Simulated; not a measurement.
# B3Pt6Nd3, a composed functional: a self-consistent calculation at fixed positions

Program: an electronic-structure code (development build), plane waves with its own PAW datasets. The cell matches entry 1511261 of the Crystallography Open Database, at 1.012 times its volume per atom.

## Input

Lengths are in Å, energies in eV and positions fractional. Keys for the starting density, mixing and convergence are left out.

```yaml
crystal:
  lattice:
    - [5.44654008, 0.0, 0.0]
    - [-2.72327004, 4.71683706, 0.0]
    - [0.0, 0.0, 7.91235412]
  atoms:
    - { symbol: B, position: [0.5, 0.0, 0.5] }
    - { symbol: B, position: [0.5, 0.5, 0.83333] }
    - { symbol: B, position: [0.0, 0.5, 0.16667] }
    - { symbol: Pt, position: [0.1502, 0.3004, 0.0] }
    - { symbol: Pt, position: [0.8498, 0.1502, 0.33333] }
    - { symbol: Pt, position: [0.6996, 0.8498, 0.66667] }
    - { symbol: Pt, position: [0.8498, 0.6996, 0.0] }
    - { symbol: Pt, position: [0.1502, 0.8498, 0.33333] }
    - { symbol: Pt, position: [0.3004, 0.1502, 0.66667] }
    - { symbol: Nd, position: [0.5, 0.0, 0.0] }
    - { symbol: Nd, position: [0.5, 0.5, 0.33333] }
    - { symbol: Nd, position: [0.0, 0.5, 0.66667] }
kpoints:
  mp_grid: { grid: [4, 4, 3], shift: [0.0, 0.0, 0.0] }
magnetization:
  spin_polarized: false
scf:
  occupations: { method: gaussian, width: 0.031 }
  lower_state_search: "off"
hamiltonian:
  pseudopotentials: { kind: paw }
  xc:
    exchange: { pbe: { weight: 1.0, kappa: 0.492, mu: 0.2626 } }
    correlation: pbesol
basis:
  ecutwfc: 420
```

## Result

- Free energy: -98088.1518 eV per cell, -8174.0127 eV per atom (its zero depends on the PAW datasets)
- Energy extrapolated to zero smearing: -98088.1334 eV per cell
- Valence electrons: 159
- k-points at the start of the run: 8
- Spin: not polarised

Electrons near each atom are the smooth valence density's integral over a sphere (radii in Å: B 1.15, Pt 1.40, Nd 1.40). The spheres may overlap, only waves up to 11 Å⁻¹ are summed, and the values aren't ionic charges.

| Atom | Electrons |
|---|---|
| B 1 | 3.17 |
| B 2 | 3.17 |
| B 3 | 3.17 |
| Pt 4 | 17.19 |
| Pt 5 | 17.19 |
| Pt 6 | 17.19 |
| Pt 7 | 17.19 |
| Pt 8 | 17.19 |
| Pt 9 | 17.19 |
| Nd 10 | 11.58 |
| Nd 11 | 11.57 |
| Nd 12 | 11.57 |

Long-wave Fourier components of the smooth valence density, as the integral over the cell of the density times exp(-iG·r), in electrons:

| h k l | d, Å | Re | Im |
|---|---|---|---|
| 0 1 0 | 4.717 | 12.9 | 0.00 |
| 1 0 0 | 4.717 | 12.9 | 0.00 |
| 1 -1 0 | 4.717 | 12.9 | 0.00 |
| 0 1 1 | 4.051 | -10.4 | 0.00 |
| 0 1 -1 | 4.051 | -10.4 | 0.00 |
| 1 0 1 | 4.051 | 5.21 | -9.02 |
| 1 0 -1 | 4.051 | 5.21 | 9.02 |
| 1 -1 1 | 4.051 | 5.21 | 9.02 |
| 1 -1 -1 | 4.051 | 5.21 | -9.02 |
| 0 1 2 | 3.031 | -3.72 | 0.00 |
| 0 1 -2 | 3.031 | -3.72 | 0.00 |
| 1 0 2 | 3.031 | 1.86 | 3.22 |
| 1 0 -2 | 3.031 | 1.86 | -3.22 |
| 1 -1 2 | 3.031 | 1.86 | -3.22 |

This state isn't known to be the ground state. Spin polarisation was switched off, and a magnetic state may lie much lower.
